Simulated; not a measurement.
# ThAs, PBE with spin-orbit coupling: a self-consistent calculation at fixed positions

Program: an electronic-structure code (development build), plane waves with its own PAW datasets. The cell is strained, with displaced atoms. It was generated, and needn't be a real material.

## Input

Lengths are in Å, energies in eV and positions fractional. Keys for the starting density, mixing and convergence are left out.

```yaml
crystal:
  lattice:
    - [-0.045235, 2.953965, 3.019963]
    - [2.980013, 0.005914, 2.968814]
    - [2.96364, 2.886443, 0.022287]
  atoms:
    - { symbol: Th, position: [0.971529, 0.018823, 0.018748] }
    - { symbol: As, position: [0.534628, 0.487422, 0.49599] }
kpoints:
  mp_grid: { grid: [5, 5, 5], shift: [0.0, 0.5, 0.0] }
magnetization:
  noncollinear: true
  spin_orbit: true
scf:
  occupations: { method: methfessel_paxton, width: 0.081 }
hamiltonian:
  pseudopotentials: { kind: paw_fr }
  xc: pbe
basis:
  ecutwfc: 420
```

## Result

- Free energy: -18165.7250 eV per cell, -9082.8625 eV per atom (its zero depends on the PAW datasets)
- Energy extrapolated to zero smearing: -18165.7248 eV per cell
- Valence electrons: 27
- k-points at the start of the run: 63
- Spin: spinor wavefunctions, with every site's spin moment under 0.01 μB

Electrons near each atom are the smooth valence density's integral over a sphere (radii in Å: Th 1.40, As 1.40). The spheres may overlap, only waves up to 11 Å⁻¹ are summed, and the values aren't ionic charges.

| Atom | Electrons |
|---|---|
| Th 1 | 8.57 |
| As 2 | 14.42 |

Long-wave Fourier components of the smooth valence density, as its integral over the cell times exp(-iG·r), in electrons:

| h k l | d, Å | Re | Im |
|---|---|---|---|
| 1 0 0 | 3.486 | -5.92 | 3.31 |
| 1 1 1 | 3.416 | -6.09 | 0.97 |
| 0 1 0 | 3.407 | -6.13 | -1.45 |
| 0 0 1 | 3.381 | -6.19 | -0.84 |
| 0 1 1 | 2.994 | 13.7 | 0.17 |
| 1 1 0 | 2.982 | 13.7 | -1.17 |
| 1 0 1 | 2.916 | 13.3 | -1.68 |
| 1 0 -1 | 2.123 | 8.71 | -1.42 |
| 2 1 1 | 2.111 | 8.48 | -2.29 |
| 1 -1 0 | 2.111 | 8.52 | -1.82 |
| 1 2 1 | 2.103 | 8.84 | -0.49 |
| 1 1 2 | 2.068 | 8.56 | -0.87 |
| 0 1 -1 | 2.060 | 8.56 | 0.40 |
| 1 -1 -1 | 1.820 | -5.50 | 2.29 |

This state isn't known to be the ground state.
